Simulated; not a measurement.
# Ru2Y2Si2, a composed functional: a self-consistent calculation at fixed positions

Program: an electronic-structure code (development build), plane waves with its own PAW datasets. The cell is a known structure type with other elements put in, at an estimated volume. It was generated, and needn't be a real material.

## Input

Lengths are in Å, energies in eV and positions fractional. Keys for the starting density, mixing and convergence are left out.

```yaml
crystal:
  lattice:
    - [4.149209, 0.0, 0.0]
    - [-2.074605, 3.593323, 0.0]
    - [0.0, 0.0, 7.451968]
  atoms:
    - { symbol: Ru, position: [0.3333, 0.6667, 0.25] }
    - { symbol: Ru, position: [0.6666, 0.3333, 0.75] }
    - { symbol: "Y", position: [0.0, 0.0, 0.0] }
    - { symbol: "Y", position: [0.0, 0.0, 0.5] }
    - { symbol: Si, position: [0.3333, 0.6667, 0.75] }
    - { symbol: Si, position: [0.6666, 0.3333, 0.25] }
kpoints:
  mp_grid: { grid: [5, 5, 3], shift: [0.0, 0.0, 0.0] }
magnetization:
  spin_polarized: false
scf:
  occupations: { method: cold, width: 0.2411 }
  lower_state_search: "off"
hamiltonian:
  pseudopotentials: { kind: paw }
  xc: { exchange: { pbe: 0.71, rpw86: 0.29 }, correlation: pbesol }
basis:
  ecutwfc: 420
```

## Result

- Free energy: -20819.7317 eV per cell, -3469.9553 eV per atom (its zero depends on the PAW datasets)
- Energy extrapolated to zero smearing: -20819.7196 eV per cell
- Valence electrons: 62
- k-points at the start of the run: 18
- Spin: not polarised

Electrons near each atom are the smooth valence density's integral over a sphere (radii in Å: Ru 1.40, Y 1.40, Si 1.40). The spheres may overlap, only waves up to 11 Å⁻¹ are summed, and the values aren't ionic charges.

| Atom | Electrons |
|---|---|
| Ru 1 | 15.41 |
| Ru 2 | 15.41 |
| Y 3 | 8.98 |
| Y 4 | 8.98 |
| Si 5 | 3.74 |
| Si 6 | 3.74 |

Long-wave Fourier components of the smooth valence density, as its integral over the cell times exp(-iG·r), in electrons:

| h k l | d, Å | Re | Im |
|---|---|---|---|
| 0 0 2 | 3.726 | -13.5 | 0.00 |
| 0 1 0 | 3.593 | -0.17 | 0.00 |
| 1 0 0 | 3.593 | -0.18 | 0.00 |
| 1 -1 0 | 3.593 | -0.18 | 0.00 |
| 0 1 1 | 3.237 | 15.7 | 0.00 |
| 0 1 -1 | 3.237 | -15.7 | 0.00 |
| 1 0 1 | 3.237 | -15.7 | 0.00 |
| 1 0 -1 | 3.237 | 15.7 | 0.00 |
| 1 -1 1 | 3.237 | 15.7 | 0.00 |
| 1 -1 -1 | 3.237 | -15.7 | 0.00 |
| 0 1 2 | 2.587 | 17.6 | 0.00 |
| 0 1 -2 | 2.587 | 17.6 | 0.00 |
| 1 0 2 | 2.587 | 17.7 | 0.00 |
| 1 0 -2 | 2.587 | 17.7 | 0.00 |

This state isn't known to be the ground state.
